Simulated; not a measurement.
# Re4Si4, PBE: a self-consistent calculation at fixed positions

Program: an electronic-structure code (development build), plane waves with its own PAW datasets. The cell matches entry 4124670 of the Crystallography Open Database, at 0.978 times its volume per atom.

## Input

Lengths are in Å, energies in eV and positions fractional. Keys for the starting density, mixing and convergence are left out.

```yaml
crystal:
  lattice:
    - [4.739247, 0.0, 0.0]
    - [0.0, 4.739247, 0.0]
    - [0.0, 0.0, 4.739247]
  atoms:
    - { symbol: Re, position: [0.14, 0.14, 0.14] }
    - { symbol: Re, position: [0.36, 0.86, 0.64] }
    - { symbol: Re, position: [0.64, 0.36, 0.86] }
    - { symbol: Re, position: [0.86, 0.64, 0.36] }
    - { symbol: Si, position: [0.84, 0.84, 0.84] }
    - { symbol: Si, position: [0.66, 0.16, 0.34] }
    - { symbol: Si, position: [0.34, 0.66, 0.16] }
    - { symbol: Si, position: [0.16, 0.34, 0.66] }
kpoints:
  mp_grid: { grid: [4, 4, 4], shift: [0.5, 0.5, 0.5] }
magnetization:
  spin_polarized: false
scf:
  occupations: { method: fermi_dirac }
  lower_state_search: "off"
hamiltonian:
  pseudopotentials: { kind: paw }
  xc: pbe
basis:
  ecutwfc: 420
```

## Result

- Free energy: -46017.6414 eV per cell, -5752.2052 eV per atom (its zero depends on the PAW datasets)
- Energy extrapolated to zero smearing: -46017.5497 eV per cell
- Valence electrons: 76
- k-points at the start of the run: 4
- Spin: not polarised

Electrons near each atom are the smooth valence density's integral over a sphere (radii in Å: Re 1.40, Si 1.40). The spheres may overlap, only waves up to 11 Å⁻¹ are summed, and the values aren't ionic charges.

| Atom | Electrons |
|---|---|
| Re 1 | 14.07 |
| Re 2 | 14.07 |
| Re 3 | 14.07 |
| Re 4 | 14.07 |
| Si 5 | 4.11 |
| Si 6 | 4.11 |
| Si 7 | 4.11 |
| Si 8 | 4.11 |

Long-wave Fourier components of the smooth valence density, as its integral over the cell times exp(-iG·r), in electrons:

| h k l | d, Å | Re | Im |
|---|---|---|---|
| 0 1 1 | 3.351 | 0.00 | -15.5 |
| 0 1 -1 | 3.351 | 0.00 | -15.5 |
| 1 0 1 | 3.351 | 0.00 | -15.5 |
| 1 0 -1 | 3.351 | 0.00 | 15.5 |
| 1 1 0 | 3.351 | 0.00 | -15.5 |
| 1 -1 0 | 3.351 | 0.00 | -15.5 |
| 1 1 1 | 2.736 | 8.22 | 11.6 |
| 1 1 -1 | 2.736 | 8.22 | -11.6 |
| 1 -1 1 | 2.736 | 8.22 | -11.6 |
| 1 -1 -1 | 2.736 | 8.22 | 11.6 |
| 0 0 2 | 2.370 | -5.20 | 0.00 |
| 0 2 0 | 2.370 | -5.20 | 0.00 |
| 2 0 0 | 2.370 | -5.20 | 0.00 |
| 0 1 2 | 2.119 | 0.00 | -12.3 |

This state isn't known to be the ground state.
